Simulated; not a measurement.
# Pd2H6Eu2Hg3Ti3, PBE: a self-consistent calculation at fixed positions

Program: an electronic-structure code (development build), plane waves with its own PAW datasets. The cell is a stack of two films. It was generated, and needn't be a real material.

## Input

Lengths are in Å, energies in eV and positions fractional. Keys for the starting density, mixing and convergence are left out.

```yaml
crystal:
  lattice:
    - [5.12584, -0.024774, 0.022247]
    - [0.016201, -3.364415, -0.003785]
    - [0.054593, 0.014203, 12.713577]
  atoms:
    - { symbol: Pd, position: [0.390514, 0.25234, 0.067962] }
    - { symbol: Pd, position: [0.887786, 0.243306, 0.304195] }
    - { symbol: H, position: [0.127661, 0.240145, 0.162251] }
    - { symbol: H, position: [0.612675, 0.3001, 0.419316] }
    - { symbol: H, position: [0.359178, 0.745526, 0.065918] }
    - { symbol: H, position: [0.859437, 0.687116, 0.290006] }
    - { symbol: H, position: [0.6458, 0.194955, 0.179899] }
    - { symbol: H, position: [0.088648, 0.225329, 0.423215] }
    - { symbol: Eu, position: [0.867579, 0.686924, 0.062509] }
    - { symbol: Eu, position: [0.394451, 0.707096, 0.303159] }
    - { symbol: Hg, position: [0.095582, 0.459697, 0.550112] }
    - { symbol: Hg, position: [0.765046, 0.444761, 0.727014] }
    - { symbol: Hg, position: [0.389576, 0.487496, 0.909414] }
    - { symbol: Ti, position: [0.643303, 0.954469, 0.56916] }
    - { symbol: Ti, position: [0.263677, 0.912655, 0.7317] }
    - { symbol: Ti, position: [0.897584, 0.932379, 0.891912] }
kpoints:
  mp_grid: { grid: [4, 5, 2], shift: [0.0, 0.0, 0.0] }
magnetization:
  spin_polarized: false
scf:
  occupations: { method: fermi_dirac }
  lower_state_search: "off"
hamiltonian:
  pseudopotentials: { kind: paw }
  xc: pbe
basis:
  ecutwfc: 420
```

## Result

- Free energy: -80498.3740 eV per cell, -5031.1484 eV per atom (its zero depends on the PAW datasets)
- Energy extrapolated to zero smearing: -80497.5282 eV per cell
- Valence electrons: 172
- k-points at the start of the run: 22
- Spin: not polarised

Electrons near each atom are the smooth valence density's integral over a sphere (radii in Å: Pd 1.40, H 0.66, Eu 1.40, Hg 1.40, Ti 1.40). The spheres may overlap, only waves up to 11 Å⁻¹ are summed, and the values aren't ionic charges.

| Atom | Electrons |
|---|---|
| Pd 1 | 18.09 |
| Pd 2 | 17.62 |
| H 3 | 0.64 |
| H 4 | 0.62 |
| H 5 | 0.74 |
| H 6 | 0.79 |
| H 7 | 0.63 |
| H 8 | 0.66 |
| Eu 9 | 15.10 |
| Eu 10 | 14.79 |
| Hg 11 | 18.76 |
| Hg 12 | 18.86 |
| Hg 13 | 19.11 |
| Ti 14 | 10.72 |
| Ti 15 | 10.75 |
| Ti 16 | 11.12 |

Long-wave Fourier components of the smooth valence density, as its integral over the cell times exp(-iG·r), in electrons:

| h k l | d, Å | Re | Im |
|---|---|---|---|
| 0 0 1 | 12.713 | 12.0 | 9.98 |
| 0 0 2 | 6.357 | 0.37 | -3.02 |
| 1 0 0 | 5.125 | 1.99 | 2.44 |
| 1 0 1 | 4.768 | -18.6 | -4.23 |
| 1 0 -1 | 4.739 | -12.4 | -5.15 |
| 0 0 3 | 4.238 | 22.6 | 9.63 |
| 1 0 2 | 4.007 | 3.33 | -16.2 |
| 1 0 -2 | 3.973 | -3.94 | -10.0 |
| 0 1 0 | 3.364 | -24.8 | -6.28 |
| 1 0 3 | 3.280 | 1.88 | 10.5 |
| 0 1 -1 | 3.254 | 3.81 | 8.08 |
| 1 0 -3 | 3.252 | -12.2 | 4.39 |
| 0 1 1 | 3.251 | -7.56 | -3.13 |
| 0 0 4 | 3.178 | 7.49 | -39.0 |

This state isn't known to be the ground state.
